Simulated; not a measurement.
# In2O6B2, PBE: a self-consistent calculation at fixed positions

Program: an electronic-structure code (development build), plane waves with its own PAW datasets. The cell is strained, with displaced atoms. It was generated, and needn't be a real material.

## Input

Lengths are in Å, energies in eV and positions fractional. Keys for the starting density, mixing and convergence are left out.

```yaml
crystal:
  lattice:
    - [2.452773, 4.229738, 0.032224]
    - [-2.386143, 4.191269, 0.023789]
    - [-2.39935, 1.418777, 5.208419]
  atoms:
    - { symbol: In, position: [0.007848, 0.999238, 0.997397] }
    - { symbol: In, position: [0.497793, 0.001298, 0.504148] }
    - { symbol: O, position: [0.965082, 0.782611, 0.747716] }
    - { symbol: O, position: [0.252203, 0.218194, 0.750425] }
    - { symbol: O, position: [0.542725, 0.494787, 0.751536] }
    - { symbol: O, position: [0.036885, 0.219088, 0.239582] }
    - { symbol: O, position: [0.74831, 0.790155, 0.250163] }
    - { symbol: O, position: [0.459335, 0.502635, 0.247251] }
    - { symbol: B, position: [0.242171, 0.508534, 0.749671] }
    - { symbol: B, position: [0.744352, 0.508358, 0.245342] }
kpoints:
  mp_grid: { grid: [5, 5, 4], shift: [0.5, 0.0, 0.5] }
magnetization:
  spin_polarized: false
scf:
  occupations: { method: gaussian, width: 0.1327 }
  lower_state_search: "off"
hamiltonian:
  pseudopotentials: { kind: paw }
  xc: pbe
basis:
  ecutwfc: 420
```

## Result

- Free energy: -14917.3692 eV per cell, -1491.7369 eV per atom (its zero depends on the PAW datasets)
- Energy extrapolated to zero smearing: -14917.3692 eV per cell
- Valence electrons: 68
- k-points at the start of the run: 50
- Spin: not polarised

Electrons near each atom are the smooth valence density's integral over a sphere (radii in Å: In 1.40, O 0.95, B 1.15). The spheres may overlap, only waves up to 11 Å⁻¹ are summed, and the values aren't ionic charges.

| Atom | Electrons |
|---|---|
| In 1 | 11.58 |
| In 2 | 11.55 |
| O 3 | 5.93 |
| O 4 | 5.90 |
| O 5 | 5.84 |
| O 6 | 5.84 |
| O 7 | 5.87 |
| O 8 | 5.87 |
| B 9 | 5.31 |
| B 10 | 5.00 |

Long-wave Fourier components of the smooth valence density, as the integral over the cell of the density times exp(-iG·r), in electrons:

| h k l | d, Å | Re | Im |
|---|---|---|---|
| 0 0 1 | 5.203 | 0.50 | 0.44 |
| 1 0 0 | 4.087 | -0.02 | -0.58 |
| 1 1 0 | 4.051 | -0.35 | -0.16 |
| 0 1 1 | 4.029 | 0.08 | -0.15 |
| 1 1 1 | 3.726 | 8.96 | -0.77 |
| 1 0 -1 | 3.700 | 9.25 | -0.44 |
| 0 1 0 | 3.670 | 8.50 | -0.02 |
| 1 0 1 | 2.880 | 21.3 | -0.27 |
| 0 1 2 | 2.853 | 21.1 | -0.18 |
| 1 1 -1 | 2.843 | 21.3 | -0.65 |
| 0 0 2 | 2.602 | -13.1 | -0.87 |
| 1 1 2 | 2.524 | -0.11 | -0.12 |
| 1 0 -2 | 2.499 | 0.11 | -0.39 |
| 0 1 -1 | 2.494 | -0.24 | -0.36 |

This state isn't known to be the ground state.
